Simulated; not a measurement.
# BaSnAg2S4, PBE: a self-consistent calculation at fixed positions

Program: an electronic-structure code (development build), plane waves with its own PAW datasets. The cell is a slab in vacuum. It was generated, and needn't be a real material.

## Input

Lengths are in Å, energies in eV and positions fractional. Keys for the starting density, mixing and convergence are left out.

```yaml
crystal:
  lattice:
    - [6.622129, 0.0, 0.0]
    - [-1.374928, 6.423775, 0.0]
    - [0.0, 0.0, 15.72463]
  atoms:
    - { symbol: Ba, position: [0.940755, 0.06937, 0.081599] }
    - { symbol: Sn, position: [0.392123, 0.569728, 0.078447] }
    - { symbol: Ag, position: [0.356332, 0.989613, 0.226249] }
    - { symbol: Ag, position: [0.000784, 0.654583, 0.227404] }
    - { symbol: S, position: [0.201614, 0.405345, 0.192515] }
    - { symbol: S, position: [0.787595, 0.867875, 0.269669] }
    - { symbol: S, position: [0.354599, 0.950254, 0.076624] }
    - { symbol: S, position: [0.79707, 0.551656, 0.05515] }
kpoints:
  mp_grid: { grid: [3, 3, 1], shift: [0.0, 0.0, 0.0] }
magnetization:
  spin_polarized: false
scf:
  occupations: { method: fermi_dirac }
  lower_state_search: "off"
hamiltonian:
  pseudopotentials: { kind: paw }
  xc: pbe
basis:
  ecutwfc: 420
```

## Result

- Free energy: -30764.9710 eV per cell, -3845.6214 eV per atom (its zero depends on the PAW datasets)
- Energy extrapolated to zero smearing: -30764.8703 eV per cell
- Valence electrons: 86
- k-points at the start of the run: 5
- Spin: not polarised

Electrons near each atom are the smooth valence density's integral over a sphere (radii in Å: Ba 1.40, Sn 1.40, Ag 1.40, S 1.32). The spheres may overlap, only waves up to 11 Å⁻¹ are summed, and the values aren't ionic charges.

| Atom | Electrons |
|---|---|
| Ba 1 | 7.33 |
| Sn 2 | 12.16 |
| Ag 3 | 17.90 |
| Ag 4 | 18.12 |
| S 5 | 5.38 |
| S 6 | 5.16 |
| S 7 | 5.31 |
| S 8 | 5.07 |

Long-wave Fourier components of the smooth valence density, as its integral over the cell times exp(-iG·r), in electrons:

| h k l | d, Å | Re | Im |
|---|---|---|---|
| 0 0 1 | 15.725 | 37.6 | -64.1 |
| 0 0 2 | 7.862 | -24.8 | -37.8 |
| 1 0 0 | 6.476 | 5.25 | -17.2 |
| 0 1 0 | 6.424 | 2.50 | 21.5 |
| 1 0 1 | 5.988 | -17.6 | -14.6 |
| 1 0 -1 | 5.988 | 12.7 | -0.43 |
| 0 1 1 | 5.947 | 13.4 | -0.16 |
| 0 1 -1 | 5.947 | -22.8 | 10.9 |
| 0 0 3 | 5.242 | -12.1 | 9.60 |
| 1 -1 0 | 5.129 | -8.99 | -11.5 |
| 1 0 2 | 4.998 | -22.0 | 11.0 |
| 1 0 -2 | 4.998 | 1.40 | 8.55 |
| 0 1 2 | 4.974 | -5.07 | -8.52 |
| 0 1 -2 | 4.974 | -15.4 | -15.5 |

This state isn't known to be the ground state.
